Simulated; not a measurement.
# Sb2Cd2Ca, r2SCAN: a self-consistent calculation at fixed positions

Program: an electronic-structure code (development build), plane waves with its own PAW datasets. The cell is a known structure type with other elements put in, at an estimated volume. It was generated, and needn't be a real material.

## Input

Lengths are in Å, energies in eV and positions fractional. Keys for the starting density, mixing and convergence are left out.

```yaml
crystal:
  lattice:
    - [4.513951, 0.0, 0.0]
    - [-2.256976, 3.909199, 0.0]
    - [0.0, 0.0, 7.385157]
  atoms:
    - { symbol: Sb, position: [0.3333, 0.6667, 0.2382] }
    - { symbol: Sb, position: [0.6667, 0.3333, 0.7618] }
    - { symbol: Cd, position: [0.3333, 0.6667, 0.6331] }
    - { symbol: Cd, position: [0.6667, 0.3333, 0.3669] }
    - { symbol: Ca, position: [0.0, 0.0, 0.0] }
kpoints:
  mp_grid: { grid: [5, 5, 3], shift: [0.0, 0.0, 0.0] }
magnetization:
  spin_polarized: false
scf:
  occupations: { method: fermi_dirac }
  lower_state_search: "off"
hamiltonian:
  pseudopotentials: { kind: paw }
  xc: r2scan
basis:
  ecutwfc: 500
```

## Result

- Free energy: -31358.9504 eV per cell, -6271.7901 eV per atom (its zero depends on the PAW datasets)
- Energy extrapolated to zero smearing: -31358.9490 eV per cell
- Valence electrons: 80
- k-points at the start of the run: 24
- Spin: not polarised

Electrons near each atom are the smooth valence density's integral over a sphere (radii in Å: Sb 1.40, Cd 1.40, Ca 1.40). The spheres may overlap, only waves up to 11 Å⁻¹ are summed, and the values aren't ionic charges.

| Atom | Electrons |
|---|---|
| Sb 1 | 13.34 |
| Sb 2 | 13.34 |
| Cd 3 | 18.81 |
| Cd 4 | 18.81 |
| Ca 5 | 8.43 |

Long-wave Fourier components of the smooth valence density, as its integral over the cell times exp(-iG·r), in electrons:

| h k l | d, Å | Re | Im |
|---|---|---|---|
| 0 0 1 | 7.385 | -14.0 | 0.00 |
| 0 1 0 | 3.909 | -19.6 | 0.00 |
| 1 0 0 | 3.909 | -19.6 | 0.00 |
| 1 -1 0 | 3.909 | -19.7 | 0.00 |
| 0 0 2 | 3.693 | -17.2 | 0.00 |
| 0 1 1 | 3.455 | 13.6 | 0.00 |
| 0 1 -1 | 3.455 | 16.9 | 0.00 |
| 1 0 1 | 3.455 | 16.9 | 0.00 |
| 1 0 -1 | 3.455 | 13.6 | 0.00 |
| 1 -1 1 | 3.455 | 13.6 | 0.00 |
| 1 -1 -1 | 3.455 | 16.9 | 0.00 |
| 0 1 2 | 2.684 | 37.8 | 0.00 |
| 0 1 -2 | 2.684 | -9.16 | 0.00 |
| 1 0 2 | 2.684 | -9.16 | 0.00 |

This state isn't known to be the ground state.
